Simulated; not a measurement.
# KO3Nb, r2SCAN with spin-orbit coupling: a self-consistent calculation at fixed positions

Program: an electronic-structure code (development build), plane waves with its own PAW datasets. The cell is a known structure type with other elements put in, at an estimated volume. It was generated, and needn't be a real material.

## Input

Lengths are in Å, energies in eV and positions fractional. Keys for the starting density, mixing and convergence are left out.

```yaml
crystal:
  lattice:
    - [4.014103, 0.0, 0.0]
    - [0.0, 4.014103, 0.0]
    - [0.0, 0.0, 4.014103]
  atoms:
    - { symbol: K, position: [0.5, 0.5, 0.5] }
    - { symbol: O, position: [0.5, 0.0, 0.0] }
    - { symbol: O, position: [0.0, 0.5, 0.0] }
    - { symbol: O, position: [0.0, 0.0, 0.5] }
    - { symbol: Nb, position: [0.0, 0.0, 0.0], spin: 1, spin_axis: [0.0, 0.0, 1.0] }
kpoints:
  mp_grid: { grid: [5, 5, 5], shift: [0.5, 0.5, 0.5] }
magnetization:
  noncollinear: true
  spin_orbit: true
scf:
  occupations: { method: fermi_dirac, width: 0.0357 }
hamiltonian:
  pseudopotentials: { kind: paw_fr }
  xc: r2scan
basis:
  ecutwfc: 500
```

## Result

- Free energy: -7811.9363 eV per cell, -1562.3873 eV per atom (its zero depends on the PAW datasets)
- Energy extrapolated to zero smearing: -7811.9363 eV per cell
- Valence electrons: 40
- k-points at the start of the run: 18
- Spin: spinor wavefunctions, with every site's spin moment under 0.01 μB

Electrons near each atom are the smooth valence density's integral over a sphere (radii in Å: K 1.40, O 0.95, Nb 1.40). The spheres may overlap, only waves up to 11 Å⁻¹ are summed, and the values aren't ionic charges.

| Atom | Electrons |
|---|---|
| K 1 | 7.93 |
| O 2 | 5.77 |
| O 3 | 5.77 |
| O 4 | 5.77 |
| Nb 5 | 11.79 |

Long-wave Fourier components of the smooth valence density, as its integral over the cell times exp(-iG·r), in electrons:

| h k l | d, Å | Re | Im |
|---|---|---|---|
| 0 0 1 | 4.014 | 7.35 | 0.00 |
| 0 1 0 | 4.014 | 7.35 | 0.00 |
| 1 0 0 | 4.014 | 7.35 | 0.00 |
| 0 1 1 | 2.838 | 6.58 | 0.00 |
| 0 1 -1 | 2.838 | 6.58 | 0.00 |
| 1 0 1 | 2.838 | 6.58 | 0.00 |
| 1 0 -1 | 2.838 | 6.58 | 0.00 |
| 1 1 0 | 2.838 | 6.58 | 0.00 |
| 1 -1 0 | 2.838 | 6.58 | 0.00 |
| 1 1 1 | 2.317 | -9.95 | 0.00 |
| 1 1 -1 | 2.317 | -9.95 | 0.00 |
| 1 -1 1 | 2.317 | -9.95 | 0.00 |
| 1 -1 -1 | 2.317 | -9.95 | 0.00 |
| 0 0 2 | 2.007 | 15.9 | 0.00 |

This state isn't known to be the ground state.
